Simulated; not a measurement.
# YSb5, a composed functional: a self-consistent calculation at fixed positions

Program: an electronic-structure code (development build), plane waves with its own PAW datasets. The cell is a known structure type with other elements put in, then strained and with its atoms displaced. It was generated, and needn't be a real material.

## Input

Lengths are in Å, energies in eV and positions fractional. Keys for the starting density, mixing and convergence are left out.

```yaml
crystal:
  lattice:
    - [3.21397, 5.335005, 0.13386]
    - [-3.326702, 5.400091, 0.069411]
    - [0.052207, 0.095068, 5.182289]
  atoms:
    - { symbol: "Y", position: [0.989971, 0.99484, 0.001274] }
    - { symbol: Sb, position: [0.496695, 0.509121, 0.513894] }
    - { symbol: Sb, position: [0.499672, 0.994969, 0.4831] }
    - { symbol: Sb, position: [0.998379, 0.506082, 0.497238] }
    - { symbol: Sb, position: [0.335141, 0.325797, 0.989589] }
    - { symbol: Sb, position: [0.674464, 0.657004, 0.998922] }
kpoints:
  mp_grid: { grid: [2, 2, 2], shift: [0, 0, 0] }
magnetization:
  spin_polarized: false
scf:
  occupations: { method: fermi_dirac }
hamiltonian:
  pseudopotentials: { kind: paw }
  xc:
    exchange: pbe
    correlation: pbe
    exx: [{ coeff: 0.349, omega: 1.106 }, { coeff: 0.044 }]
basis:
  ecutwfc: 420
```

## Result

The hybrid ran on the mesh above. Its free energy and density were then corrected to a 3×3×4 mesh, by adding the change that a PBE run showed between the two meshes.

- Free energy: -36298.7808 eV per cell, -6049.7968 eV per atom (its zero depends on the PAW datasets)
- Valence electrons: 86
- k-points at the start of the run: 8
- Spin: not polarised

Electrons near each atom are the smooth valence density's integral over a sphere (radii in Å: Y 1.40, Sb 1.40). The spheres may overlap, only waves up to 11 Å⁻¹ are summed, and the values aren't ionic charges.

| Atom | Electrons |
|---|---|
| Y 1 | 8.59 |
| Sb 2 | 13.03 |
| Sb 3 | 12.99 |
| Sb 4 | 13.01 |
| Sb 5 | 13.00 |
| Sb 6 | 13.02 |

Long-wave Fourier components of the smooth valence density, as its integral over the cell times exp(-iG·r), in electrons:

| h k l | d, Å | Re | Im |
|---|---|---|---|
| 0 1 0 | 5.636 | -16.9 | 1.18 |
| 1 0 0 | 5.532 | -16.3 | 0.74 |
| 1 1 0 | 5.364 | -16.9 | -0.03 |
| 0 0 1 | 5.179 | -4.03 | 0.37 |
| 1 0 1 | 3.852 | 7.30 | 0.46 |
| 0 1 1 | 3.817 | 6.89 | -3.94 |
| 0 1 -1 | 3.809 | 5.80 | 0.56 |
| 1 1 1 | 3.798 | 5.61 | 2.53 |
| 1 0 -1 | 3.713 | 5.98 | 1.27 |
| 1 1 -1 | 3.658 | 6.41 | -0.94 |
| 1 -1 0 | 3.269 | 14.8 | -0.87 |
| 1 2 0 | 3.166 | 14.4 | 1.79 |
| 2 1 0 | 3.110 | 14.1 | 1.37 |
| 0 2 0 | 2.818 | 21.6 | -1.63 |

This state isn't known to be the ground state.
